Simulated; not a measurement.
# Cs2, r2SCAN with spin-orbit coupling: a self-consistent calculation at fixed positions

Program: an electronic-structure code (development build), plane waves with its own PAW datasets. The cell is a known structure type with other elements put in, at an estimated volume. It was generated, and needn't be a real material.

## Input

Lengths are in Å, energies in eV and positions fractional. Keys for the starting density, mixing and convergence are left out.

```yaml
crystal:
  lattice:
    - [4.127256, 0.0, 0.0]
    - [-2.063628, 3.574309, 0.0]
    - [0.0, 0.0, 6.432133]
  atoms:
    - { symbol: Cs, position: [0.33333, 0.66667, 0.25] }
    - { symbol: Cs, position: [0.66666, 0.33333, 0.75] }
kpoints:
  mp_grid: { grid: [5, 5, 3], shift: [0.0, 0.0, 0.0] }
magnetization:
  noncollinear: true
  spin_orbit: true
scf:
  occupations: { method: fermi_dirac }
hamiltonian:
  pseudopotentials: { kind: paw_fr }
  xc: r2scan
basis:
  ecutwfc: 500
```

## Result

- Free energy: -11344.7416 eV per cell, -5672.3708 eV per atom (its zero depends on the PAW datasets)
- Energy extrapolated to zero smearing: -11344.6957 eV per cell
- Valence electrons: 18
- k-points at the start of the run: 10
- Spin: spinor wavefunctions, with every site's spin moment under 0.01 μB

Electrons near each atom are the smooth valence density's integral over a sphere (radii in Å: Cs 1.40). The spheres may overlap, only waves up to 11 Å⁻¹ are summed, and the values aren't ionic charges.

| Atom | Electrons |
|---|---|
| Cs 1 | 6.71 |
| Cs 2 | 6.71 |

Long-wave Fourier components of the smooth valence density, as its integral over the cell times exp(-iG·r), in electrons:

| h k l | d, Å | Re | Im |
|---|---|---|---|
| 1 0 0 | 3.574 | -3.85 | 0.00 |
| 1 -1 0 | 3.574 | -3.85 | 0.00 |
| 0 1 0 | 3.574 | -3.85 | 0.00 |
| 0 0 2 | 3.216 | -6.63 | 0.00 |
| 0 1 1 | 3.124 | 5.54 | 0.00 |
| 0 1 -1 | 3.124 | -5.54 | 0.00 |
| 1 0 1 | 3.124 | -5.54 | 0.00 |
| 1 0 -1 | 3.124 | 5.54 | 0.00 |
| 1 -1 1 | 3.124 | 5.54 | 0.00 |
| 1 -1 -1 | 3.124 | -5.54 | 0.00 |
| 0 1 2 | 2.391 | 1.63 | 0.00 |
| 0 1 -2 | 2.391 | 1.63 | 0.00 |
| 1 0 2 | 2.391 | 1.63 | 0.00 |
| 1 0 -2 | 2.391 | 1.63 | 0.00 |

This state isn't known to be the ground state.
